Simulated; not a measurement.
# S12P4Tl4, LDA: a self-consistent calculation at fixed positions

Program: an electronic-structure code (development build), plane waves with its own PAW datasets. The cell is disordered. It was generated, and needn't be a real material.

## Input

Lengths are in Å, energies in eV and positions fractional. Keys for the starting density, mixing and convergence are left out.

```yaml
crystal:
  lattice:
    - [5.142403, -6.242677, 1.264211]
    - [3.207472, 7.103184, -0.148192]
    - [0.020959, -0.969445, 9.070443]
  atoms:
    - { symbol: S, position: [0.446727, 0.470792, 0.476664] }
    - { symbol: S, position: [0.629624, 0.495743, 0.932079] }
    - { symbol: S, position: [0.080589, 0.301405, 0.651792] }
    - { symbol: S, position: [0.808633, 0.499126, 0.166503] }
    - { symbol: P, position: [0.09809, 0.936218, 0.048005] }
    - { symbol: P, position: [0.704999, 0.191458, 0.782837] }
    - { symbol: P, position: [0.457729, 0.162551, 0.10832] }
    - { symbol: P, position: [0.193033, 0.067739, 0.428198] }
    - { symbol: Tl, position: [0.423485, 0.730146, 0.891345] }
    - { symbol: Tl, position: [0.206899, 0.70801, 0.53656] }
    - { symbol: Tl, position: [0.830473, 0.117865, 0.053507] }
    - { symbol: Tl, position: [0.32254, 0.133696, 0.737565] }
    - { symbol: S, position: [0.830441, 0.676368, 0.483476] }
    - { symbol: S, position: [0.668143, 0.770528, 0.267359] }
    - { symbol: S, position: [0.617397, 0.886346, 0.572169] }
    - { symbol: S, position: [0.915017, 0.159964, 0.375514] }
    - { symbol: S, position: [0.012549, 0.598258, 0.868181] }
    - { symbol: S, position: [0.543181, 0.059442, 0.358506] }
    - { symbol: S, position: [0.241774, 0.362011, 0.091489] }
    - { symbol: S, position: [0.177427, 0.704605, 0.207863] }
kpoints:
  mp_grid: { grid: [3, 3, 2], shift: [0.5, 0.5, 0.0] }
magnetization:
  spin_polarized: false
scf:
  occupations: { method: fermi_dirac }
  lower_state_search: "off"
hamiltonian:
  pseudopotentials: { kind: paw }
  xc: lda
basis:
  ecutwfc: 420
```

## Result

- Free energy: -57908.6086 eV per cell, -2895.4304 eV per atom (its zero depends on the PAW datasets)
- Energy extrapolated to zero smearing: -57908.3332 eV per cell
- Valence electrons: 144
- k-points at the start of the run: 10
- Spin: not polarised

Electrons near each atom are the smooth valence density's integral over a sphere (radii in Å: S 1.32, P 1.39, Tl 1.40). The spheres may overlap, only waves up to 11 Å⁻¹ are summed, and the values aren't ionic charges.

| Atom | Electrons |
|---|---|
| S 1 | 4.86 |
| S 2 | 4.89 |
| S 3 | 4.92 |
| S 4 | 4.83 |
| P 5 | 3.83 |
| P 6 | 3.85 |
| P 7 | 3.82 |
| P 8 | 3.80 |
| Tl 9 | 11.15 |
| Tl 10 | 11.16 |
| Tl 11 | 11.17 |
| Tl 12 | 11.15 |
| S 13 | 4.83 |
| S 14 | 4.82 |
| S 15 | 4.90 |
| S 16 | 4.84 |
| S 17 | 4.91 |
| S 18 | 4.94 |
| S 19 | 4.89 |
| S 20 | 4.88 |

Long-wave Fourier components of the smooth valence density, as the integral over the cell of the density times exp(-iG·r), in electrons:

| h k l | d, Å | Re | Im |
|---|---|---|---|
| 0 0 1 | 8.864 | 3.08 | 1.78 |
| 1 0 0 | 7.193 | -5.54 | -9.19 |
| 0 1 0 | 7.002 | 6.36 | 3.56 |
| 1 -1 0 | 6.628 | -10.4 | 6.89 |
| 1 0 1 | 6.258 | 14.4 | 1.50 |
| 1 -1 1 | 5.917 | 1.29 | 0.40 |
| 0 1 -1 | 5.529 | -3.08 | -6.80 |
| 0 1 1 | 5.461 | -0.71 | -10.1 |
| 1 0 -1 | 5.091 | -15.7 | 16.9 |
| 1 -1 -1 | 4.855 | -3.37 | 6.11 |
| 0 0 2 | 4.432 | 13.3 | -1.65 |
| 1 1 0 | 4.200 | 3.44 | -2.30 |
| 1 0 2 | 4.181 | 0.12 | -9.69 |
| 1 -1 2 | 4.089 | 0.55 | 10.4 |

This state isn't known to be the ground state.
